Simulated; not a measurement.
# IYbBi2O4, PBE: a self-consistent calculation at fixed positions

Program: an electronic-structure code (development build), plane waves with its own PAW datasets. The cell is strained, with displaced atoms. It was generated, and needn't be a real material.

## Input

Lengths are in Å, energies in eV and positions fractional. Keys for the starting density, mixing and convergence are left out.

```yaml
crystal:
  lattice:
    - [3.920487, -0.033958, -0.028965]
    - [-0.033958, 3.813604, 0.021969]
    - [-0.071371, 0.054132, 9.434247]
  atoms:
    - { symbol: I, position: [0.089279, 0.019761, 0.496254] }
    - { symbol: Yb, position: [0.019747, 0.012017, 0.007158] }
    - { symbol: Bi, position: [0.512505, 0.471999, 0.700791] }
    - { symbol: Bi, position: [0.527176, 0.512479, 0.285758] }
    - { symbol: O, position: [0.459383, 0.969548, 0.879656] }
    - { symbol: O, position: [0.995566, 0.505203, 0.88099] }
    - { symbol: O, position: [0.512609, 0.967794, 0.127569] }
    - { symbol: O, position: [0.958485, 0.462715, 0.156156] }
kpoints:
  mp_grid: { grid: [5, 5, 2], shift: [0.0, 0.0, 0.5] }
magnetization:
  spin_polarized: false
scf:
  occupations: { method: fermi_dirac }
  lower_state_search: "off"
hamiltonian:
  pseudopotentials: { kind: paw }
  xc: pbe
basis:
  ecutwfc: 420
```

## Result

- Free energy: -48370.7839 eV per cell, -6046.3480 eV per atom (its zero depends on the PAW datasets)
- Energy extrapolated to zero smearing: -48370.6646 eV per cell
- Valence electrons: 95
- k-points at the start of the run: 25
- Spin: not polarised

Electrons near each atom are the smooth valence density's integral over a sphere (radii in Å: I 1.40, Yb 1.40, Bi 1.40, O 0.95). The spheres may overlap, only waves up to 11 Å⁻¹ are summed, and the values aren't ionic charges.

| Atom | Electrons |
|---|---|
| I 1 | 15.18 |
| Yb 2 | 22.23 |
| Bi 3 | 12.54 |
| Bi 4 | 12.73 |
| O 5 | 5.54 |
| O 6 | 5.56 |
| O 7 | 5.62 |
| O 8 | 5.65 |

Long-wave Fourier components of the smooth valence density, as its integral over the cell times exp(-iG·r), in electrons:

| h k l | d, Å | Re | Im |
|---|---|---|---|
| 0 0 1 | 9.433 | 15.6 | -2.77 |
| 0 0 2 | 4.716 | 12.8 | -2.31 |
| 1 0 0 | 3.920 | 9.41 | -5.83 |
| 0 1 0 | 3.813 | 11.2 | -2.85 |
| 1 0 -1 | 3.639 | 9.66 | 4.91 |
| 1 0 1 | 3.601 | 15.0 | 2.31 |
| 0 1 1 | 3.549 | 13.0 | 1.00 |
| 0 1 -1 | 3.521 | 10.7 | 1.53 |
| 0 0 3 | 3.144 | 3.91 | 1.67 |
| 1 0 -2 | 3.037 | 34.6 | -10.3 |
| 1 0 2 | 2.993 | 38.8 | -8.87 |
| 0 1 2 | 2.982 | 38.6 | -1.91 |
| 0 1 -2 | 2.949 | 42.5 | -1.02 |
| 1 -1 0 | 2.757 | 21.3 | -6.63 |

This state isn't known to be the ground state.
